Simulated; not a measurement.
# CaIn3, r2SCAN: a self-consistent calculation at fixed positions

Program: an electronic-structure code (development build), plane waves with its own PAW datasets. The cell is a known structure type with other elements put in, then strained and with its atoms displaced. It was generated, and needn't be a real material.

## Input

Lengths are in Å, energies in eV and positions fractional. Keys for the starting density, mixing and convergence are left out.

```yaml
crystal:
  lattice:
    - [4.636565, -0.013156, 0.012477]
    - [-0.013156, 4.633057, 0.014845]
    - [0.012477, 0.014845, 4.570633]
  atoms:
    - { symbol: Ca, position: [0.042207, 0.868495, 0.973803] }
    - { symbol: In, position: [0.950388, 0.563212, 0.481817] }
    - { symbol: In, position: [0.441445, 0.051694, 0.476847] }
    - { symbol: In, position: [0.520454, 0.479591, 0.088865] }
kpoints:
  mp_grid: { grid: [4, 4, 4], shift: [0.0, 0.0, 0.5] }
magnetization:
  spin_polarized: false
scf:
  occupations: { method: fermi_dirac, width: 0.0159 }
  lower_state_search: "off"
hamiltonian:
  pseudopotentials: { kind: paw }
  xc: r2scan
basis:
  ecutwfc: 500
```

## Result

- Free energy: -18656.7423 eV per cell, -4664.1856 eV per atom (its zero depends on the PAW datasets)
- Energy extrapolated to zero smearing: -18656.7409 eV per cell
- Valence electrons: 49
- k-points at the start of the run: 32
- Spin: not polarised

Electrons near each atom are the smooth valence density's integral over a sphere (radii in Å: Ca 1.40, In 1.40). The spheres may overlap, only waves up to 11 Å⁻¹ are summed, and the values aren't ionic charges.

| Atom | Electrons |
|---|---|
| Ca 1 | 8.66 |
| In 2 | 11.61 |
| In 3 | 11.51 |
| In 4 | 11.63 |

Long-wave Fourier components of the smooth valence density, as its integral over the cell times exp(-iG·r), in electrons:

| h k l | d, Å | Re | Im |
|---|---|---|---|
| 1 0 0 | 4.636 | -2.60 | -1.23 |
| 0 1 0 | 4.633 | -4.74 | 4.94 |
| 0 0 1 | 4.571 | -4.00 | -6.64 |
| 1 -1 0 | 3.287 | -1.83 | -18.0 |
| 1 1 0 | 3.268 | -3.03 | 3.54 |
| 0 1 1 | 3.264 | -4.37 | 7.58 |
| 1 0 1 | 3.264 | -0.70 | 5.17 |
| 1 0 -1 | 3.246 | -2.04 | -5.65 |
| 0 1 -1 | 3.243 | -1.78 | -1.75 |
| 1 -1 -1 | 2.669 | 19.4 | 4.56 |
| 1 1 1 | 2.669 | 22.8 | 1.18 |
| 1 -1 1 | 2.667 | 16.7 | 1.09 |
| 1 1 -1 | 2.648 | 23.4 | 3.42 |
| 2 0 0 | 2.318 | 18.2 | 3.57 |

This state isn't known to be the ground state.
